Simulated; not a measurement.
# Ni4V2, PBE: a self-consistent calculation at fixed positions

Program: an electronic-structure code (development build), plane waves with its own PAW datasets. The cell is a known structure type with other elements put in, then strained and with its atoms displaced. It was generated, and needn't be a real material.

## Input

Lengths are in Å, energies in eV and positions fractional. Keys for the starting density, mixing and convergence are left out.

```yaml
crystal:
  lattice:
    - [-0.029845, 3.290642, 3.282432]
    - [3.251928, 0.034001, 3.218586]
    - [3.307267, 3.282135, -0.021338]
  atoms:
    - { symbol: Ni, position: [0.673514, 0.582115, 0.60853] }
    - { symbol: Ni, position: [0.071701, 0.644788, 0.62631] }
    - { symbol: Ni, position: [0.59606, 0.64918, 0.183513] }
    - { symbol: Ni, position: [0.583052, 0.080397, 0.685966] }
    - { symbol: V, position: [0.991299, 0.004879, 0.037252] }
    - { symbol: V, position: [0.238099, 0.209781, 0.273093] }
kpoints:
  mp_grid: { grid: [5, 5, 5], shift: [0.0, 0.5, 0.0] }
magnetization:
  spin_polarized: false
scf:
  occupations: { method: fermi_dirac, width: 0.0249 }
  lower_state_search: "off"
hamiltonian:
  pseudopotentials: { kind: paw }
  xc: pbe
basis:
  ecutwfc: 420
```

## Result

- Free energy: -29182.2694 eV per cell, -4863.7116 eV per atom (its zero depends on the PAW datasets)
- Energy extrapolated to zero smearing: -29182.2572 eV per cell
- Valence electrons: 98
- k-points at the start of the run: 63
- Spin: not polarised

Electrons near each atom are the smooth valence density's integral over a sphere (radii in Å: Ni 1.38, V 1.40). The spheres may overlap, only waves up to 11 Å⁻¹ are summed, and the values aren't ionic charges.

| Atom | Electrons |
|---|---|
| Ni 1 | 18.55 |
| Ni 2 | 18.42 |
| Ni 3 | 18.46 |
| Ni 4 | 18.32 |
| V 5 | 12.27 |
| V 6 | 12.24 |

Long-wave Fourier components of the smooth valence density, as the integral over the cell of the density times exp(-iG·r), in electrons:

| h k l | d, Å | Re | Im |
|---|---|---|---|
| 1 0 0 | 3.821 | -8.38 | 13.6 |
| 0 0 1 | 3.807 | -13.9 | 8.40 |
| 1 1 1 | 3.775 | -13.0 | -12.4 |
| 0 1 0 | 3.723 | -5.88 | 14.3 |
| 0 1 1 | 3.294 | 11.6 | -4.16 |
| 1 0 1 | 3.269 | -6.59 | -1.58 |
| 1 1 0 | 3.260 | -9.89 | -5.00 |
| 1 0 -1 | 2.348 | 12.1 | -4.32 |
| 1 1 2 | 2.330 | 15.1 | 2.68 |
| 2 1 1 | 2.324 | 13.7 | 0.43 |
| 1 -1 0 | 2.311 | 11.8 | -8.11 |
| 0 1 -1 | 2.293 | 15.0 | -5.17 |
| 1 2 1 | 2.287 | 12.6 | -12.1 |
| 0 1 2 | 1.999 | 17.1 | 15.0 |

This state isn't known to be the ground state. Spin polarisation was switched off, and a magnetic state may lie much lower.
